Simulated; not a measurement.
# Nd2NO3Mn, PBE: a self-consistent calculation at fixed positions

Program: an electronic-structure code (development build), plane waves with its own PAW datasets. The cell is a known structure type with other elements put in, then strained and with its atoms displaced. It was generated, and needn't be a real material.

## Input

Lengths are in Å, energies in eV and positions fractional. Keys for the starting density, mixing and convergence are left out.

```yaml
crystal:
  lattice:
    - [-0.085184, 3.777376, 0.026682]
    - [3.661236, -0.085184, -0.059945]
    - [1.889402, 1.800973, -6.200398]
  atoms:
    - { symbol: Nd, position: [0.673239, 0.619446, 0.699012] }
    - { symbol: "N", position: [0.169736, 0.164488, 0.666804] }
    - { symbol: O, position: [0.465834, 0.005702, 0.016042] }
    - { symbol: O, position: [0.010871, 0.514957, 0.98398] }
    - { symbol: Mn, position: [0.000294, 0.999466, 0.044741] }
    - { symbol: O, position: [0.831508, 0.890662, 0.312695] }
    - { symbol: Nd, position: [0.397985, 0.405575, 0.256873] }
kpoints:
  mp_grid: { grid: [5, 5, 3], shift: [0.0, 0.5, 0.5] }
magnetization:
  spin_polarized: false
scf:
  occupations: { method: fermi_dirac }
  lower_state_search: "off"
hamiltonian:
  pseudopotentials: { kind: paw }
  xc: pbe
basis:
  ecutwfc: 420
```

## Result

- Free energy: -20650.1472 eV per cell, -2950.0210 eV per atom (its zero depends on the PAW datasets)
- Energy extrapolated to zero smearing: -20649.6738 eV per cell
- Valence electrons: 66
- k-points at the start of the run: 38
- Spin: not polarised

Electrons near each atom are the smooth valence density's integral over a sphere (radii in Å: Nd 1.40, N 1.02, O 0.95, Mn 1.40). The spheres may overlap, only waves up to 11 Å⁻¹ are summed, and the values aren't ionic charges.

| Atom | Electrons |
|---|---|
| Nd 1 | 11.53 |
| N 2 | 4.68 |
| O 3 | 5.84 |
| O 4 | 5.78 |
| Mn 5 | 16.94 |
| O 6 | 5.80 |
| Nd 7 | 11.72 |

Long-wave Fourier components of the smooth valence density, as its integral over the cell times exp(-iG·r), in electrons:

| h k l | d, Å | Re | Im |
|---|---|---|---|
| 0 0 1 | 6.181 | 15.6 | -5.43 |
| 1 0 0 | 3.623 | 5.63 | 1.70 |
| 1 0 1 | 3.596 | 5.96 | -3.14 |
| 0 1 1 | 3.538 | 6.72 | -5.46 |
| 0 1 0 | 3.476 | 4.81 | 1.00 |
| 0 0 2 | 3.090 | 0.61 | -9.10 |
| 1 0 -1 | 2.802 | 11.9 | -2.43 |
| 0 1 2 | 2.780 | 11.9 | -4.08 |
| 1 0 2 | 2.765 | 11.2 | -5.29 |
| 0 1 -1 | 2.692 | 10.8 | 3.88 |
| 1 -1 0 | 2.688 | 19.5 | -1.38 |
| 1 1 1 | 2.569 | 18.0 | -5.23 |
| 1 -1 -1 | 2.495 | -6.49 | 2.89 |
| 1 -1 1 | 2.436 | -0.25 | -5.05 |

This state isn't known to be the ground state.
